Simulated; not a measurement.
# GeH2Li, a composed functional: a self-consistent calculation at fixed positions

Program: an electronic-structure code (development build), plane waves with its own PAW datasets. The cell is a known structure type with other elements put in, then strained and with its atoms displaced. It was generated, and needn't be a real material.

## Input

Lengths are in Å, energies in eV and positions fractional. Keys for the starting density, mixing and convergence are left out.

```yaml
crystal:
  lattice:
    - [0.014267, 2.742827, 2.733047]
    - [2.743113, 0.010188, 2.737127]
    - [2.737687, 2.741481, 0.015614]
  atoms:
    - { symbol: Ge, position: [0.072424, 0.946442, 0.957163] }
    - { symbol: H, position: [0.266061, 0.148546, 0.236396] }
    - { symbol: H, position: [0.666482, 0.928454, 0.652346] }
    - { symbol: Li, position: [0.452542, 0.530498, 0.476796] }
kpoints:
  mp_grid: { grid: [6, 6, 6], shift: [0.5, 0.5, 0.5] }
magnetization:
  spin_polarized: false
scf:
  occupations: { method: methfessel_paxton, width: 0.0897 }
  lower_state_search: "off"
hamiltonian:
  pseudopotentials: { kind: paw }
  xc:
    exchange: { pbe: { weight: 1.0, kappa: 0.654, mu: 0.2283 } }
    correlation: pbe
basis:
  ecutwfc: 420
```

## Result

- Free energy: -4531.0888 eV per cell, -1132.7722 eV per atom (its zero depends on the PAW datasets)
- Energy extrapolated to zero smearing: -4531.0888 eV per cell
- Valence electrons: 19
- k-points at the start of the run: 108
- Spin: not polarised

Electrons near each atom are the smooth valence density's integral over a sphere (radii in Å: Ge 1.40, H 0.66, Li 1.40). The spheres may overlap, only waves up to 11 Å⁻¹ are summed, and the values aren't ionic charges.

| Atom | Electrons |
|---|---|
| Ge 1 | 12.76 |
| H 2 | 0.56 |
| H 3 | 0.60 |
| Li 4 | 2.98 |

Long-wave Fourier components of the smooth valence density, as its integral over the cell times exp(-iG·r), in electrons:

| h k l | d, Å | Re | Im |
|---|---|---|---|
| 1 1 1 | 3.171 | 7.58 | 0.87 |
| 0 1 0 | 3.155 | 8.54 | 3.37 |
| 1 0 0 | 3.149 | 6.64 | -5.01 |
| 0 0 1 | 3.147 | 7.31 | 2.24 |
| 1 0 1 | 2.737 | 9.61 | -1.50 |
| 0 1 1 | 2.733 | 8.19 | 4.99 |
| 1 1 0 | 2.727 | 9.70 | -0.84 |
| 1 2 1 | 1.938 | 7.98 | 3.43 |
| 1 1 2 | 1.937 | 8.44 | 3.98 |
| 2 1 1 | 1.936 | 8.69 | -0.88 |
| 1 -1 0 | 1.931 | 6.45 | -4.23 |
| 0 1 -1 | 1.928 | 8.65 | -0.17 |
| 1 0 -1 | 1.924 | 7.54 | -4.51 |
| 2 1 2 | 1.654 | 5.06 | -1.18 |

This state isn't known to be the ground state.
